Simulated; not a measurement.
# BaMoP2O8LiAsHf, r2SCAN: a self-consistent calculation at fixed positions

Program: an electronic-structure code (development build), plane waves with its own PAW datasets. The cell is a stack of two films. It was generated, and needn't be a real material.

## Input

Lengths are in Å, energies in eV and positions fractional. Keys for the starting density, mixing and convergence are left out.

```yaml
crystal:
  lattice:
    - [4.495514, -0.028474, -0.076494]
    - [2.019537, 4.119771, -0.004314]
    - [-0.207508, 0.092979, 12.489378]
  atoms:
    - { symbol: Ba, position: [0.979472, 0.274029, 0.150585] }
    - { symbol: Mo, position: [0.014251, 0.313961, 0.517817] }
    - { symbol: P, position: [0.66564, 0.948399, 0.67222] }
    - { symbol: P, position: [0.374101, 0.663261, 0.363394] }
    - { symbol: O, position: [0.306735, 0.092212, 0.657559] }
    - { symbol: O, position: [0.236109, 0.014177, 0.377054] }
    - { symbol: O, position: [0.719092, 0.531386, 0.379605] }
    - { symbol: O, position: [0.801586, 0.617172, 0.650284] }
    - { symbol: O, position: [0.792634, 0.087145, 0.564207] }
    - { symbol: O, position: [0.244364, 0.549298, 0.468897] }
    - { symbol: O, position: [0.656437, 0.950489, 0.067403] }
    - { symbol: O, position: [0.30596, 0.588353, 0.230171] }
    - { symbol: Li, position: [0.726722, 0.746085, 0.922946] }
    - { symbol: As, position: [0.043377, 0.092299, 0.804742] }
    - { symbol: Hf, position: [0.374601, 0.417604, 0.862288] }
kpoints:
  mp_grid: { grid: [5, 4, 2], shift: [0.5, 0.0, 0.5] }
magnetization:
  spin_polarized: false
scf:
  occupations: { method: gaussian, width: 0.0194 }
  lower_state_search: "off"
hamiltonian:
  pseudopotentials: { kind: paw }
  xc: r2scan
basis:
  ecutwfc: 500
```

## Result

- Free energy: -37801.7316 eV per cell, -2520.1154 eV per atom (its zero depends on the PAW datasets)
- Energy extrapolated to zero smearing: -37801.7306 eV per cell
- Valence electrons: 126
- k-points at the start of the run: 20
- Spin: not polarised

Electrons near each atom are the smooth valence density's integral over a sphere (radii in Å: Ba 1.40, Mo 1.40, P 1.39, O 0.95, Li 1.40, As 1.40, Hf 1.40). The spheres may overlap, only waves up to 11 Å⁻¹ are summed, and the values aren't ionic charges.

| Atom | Electrons |
|---|---|
| Ba 1 | 7.31 |
| Mo 2 | 13.04 |
| P 3 | 8.97 |
| P 4 | 9.65 |
| O 5 | 6.05 |
| O 6 | 6.00 |
| O 7 | 6.10 |
| O 8 | 6.09 |
| O 9 | 5.87 |
| O 10 | 5.90 |
| O 11 | 5.48 |
| O 12 | 5.69 |
| Li 13 | 3.00 |
| As 14 | 14.18 |
| Hf 15 | 23.80 |

Long-wave Fourier components of the smooth valence density, as its integral over the cell times exp(-iG·r), in electrons:

| h k l | d, Å | Re | Im |
|---|---|---|---|
| 0 0 1 | 12.483 | -9.60 | 23.1 |
| 0 0 2 | 6.242 | -2.38 | 17.6 |
| 0 0 3 | 4.161 | -26.9 | 2.97 |
| 0 1 0 | 4.132 | -10.3 | -21.1 |
| 1 0 0 | 4.047 | 4.58 | -15.6 |
| 0 1 1 | 3.940 | 14.7 | 3.64 |
| 0 1 -1 | 3.906 | -15.2 | -5.51 |
| 1 0 -1 | 3.892 | -18.1 | -3.88 |
| 1 1 0 | 3.845 | 3.11 | -3.07 |
| 1 0 1 | 3.809 | -9.80 | -2.77 |
| 1 1 -1 | 3.697 | 13.8 | 21.1 |
| 1 1 1 | 3.653 | -4.70 | 17.8 |
| 0 1 2 | 3.469 | 0.71 | -20.4 |
| 1 0 -2 | 3.454 | -21.5 | 22.1 |

This state isn't known to be the ground state.
